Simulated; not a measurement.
# Al2Ag2, HSE06: a self-consistent calculation at fixed positions

Program: an electronic-structure code (development build), plane waves with its own PAW datasets. The cell is strained, with displaced atoms. It was generated, and needn't be a real material.

## Input

Lengths are in Å, energies in eV and positions fractional. Keys for the starting density, mixing and convergence are left out.

```yaml
crystal:
  lattice:
    - [3.023835, 0.016388, 0.015517]
    - [-1.497725, 2.655297, -0.010462]
    - [-1.460453, 0.870233, 9.233678]
  atoms:
    - { symbol: Al, position: [0.306683, 0.592246, 0.125329] }
    - { symbol: Al, position: [0.630249, 0.337177, 0.886056] }
    - { symbol: Ag, position: [0.833877, 0.093218, 0.663235] }
    - { symbol: Ag, position: [0.085951, 0.836306, 0.33673] }
kpoints:
  mp_grid: { grid: [5, 5, 1], shift: [0, 0, 0] }
magnetization:
  spin_polarized: false
scf:
  occupations: { method: cold, width: 0.1465 }
hamiltonian:
  pseudopotentials: { kind: paw }
  xc: hse06
basis:
  ecutwfc: 420
```

## Result

The hybrid ran on the mesh above. Its free energy and density were then corrected to a 7×7×2 mesh, by adding the change that a PBE run showed between the two meshes.

- Free energy: -16262.9912 eV per cell, -4065.7478 eV per atom (its zero depends on the PAW datasets)
- Valence electrons: 44
- k-points at the start of the run: 13
- Spin: not polarised

Electrons near each atom are the smooth valence density's integral over a sphere (radii in Å: Al 1.40, Ag 1.40). The spheres may overlap, only waves up to 11 Å⁻¹ are summed, and the values aren't ionic charges.

| Atom | Electrons |
|---|---|
| Al 1 | 2.12 |
| Al 2 | 2.05 |
| Ag 3 | 18.06 |
| Ag 4 | 18.11 |

Long-wave Fourier components of the smooth valence density, as its integral over the cell times exp(-iG·r), in electrons:

| h k l | d, Å | Re | Im |
|---|---|---|---|
| 0 0 1 | 9.242 | -15.1 | -0.13 |
| 0 0 2 | 4.621 | -14.4 | -0.03 |
| 0 0 3 | 3.081 | 25.1 | 0.09 |
| 0 1 0 | 2.652 | 15.1 | 3.40 |
| 1 0 0 | 2.632 | 15.3 | 3.94 |
| 0 1 1 | 2.615 | 5.75 | 1.31 |
| 1 -1 -1 | 2.603 | 19.2 | 0.59 |
| 1 0 -1 | 2.591 | 5.45 | 1.39 |
| 1 -1 0 | 2.577 | -0.71 | -0.01 |
| 0 1 -1 | 2.488 | -20.7 | -4.66 |
| 1 0 1 | 2.475 | -20.3 | -5.22 |
| 1 -1 -2 | 2.441 | -18.5 | -0.56 |
| 0 1 2 | 2.399 | -19.5 | -4.40 |
| 1 0 -2 | 2.378 | -19.0 | -4.88 |

This state isn't known to be the ground state.
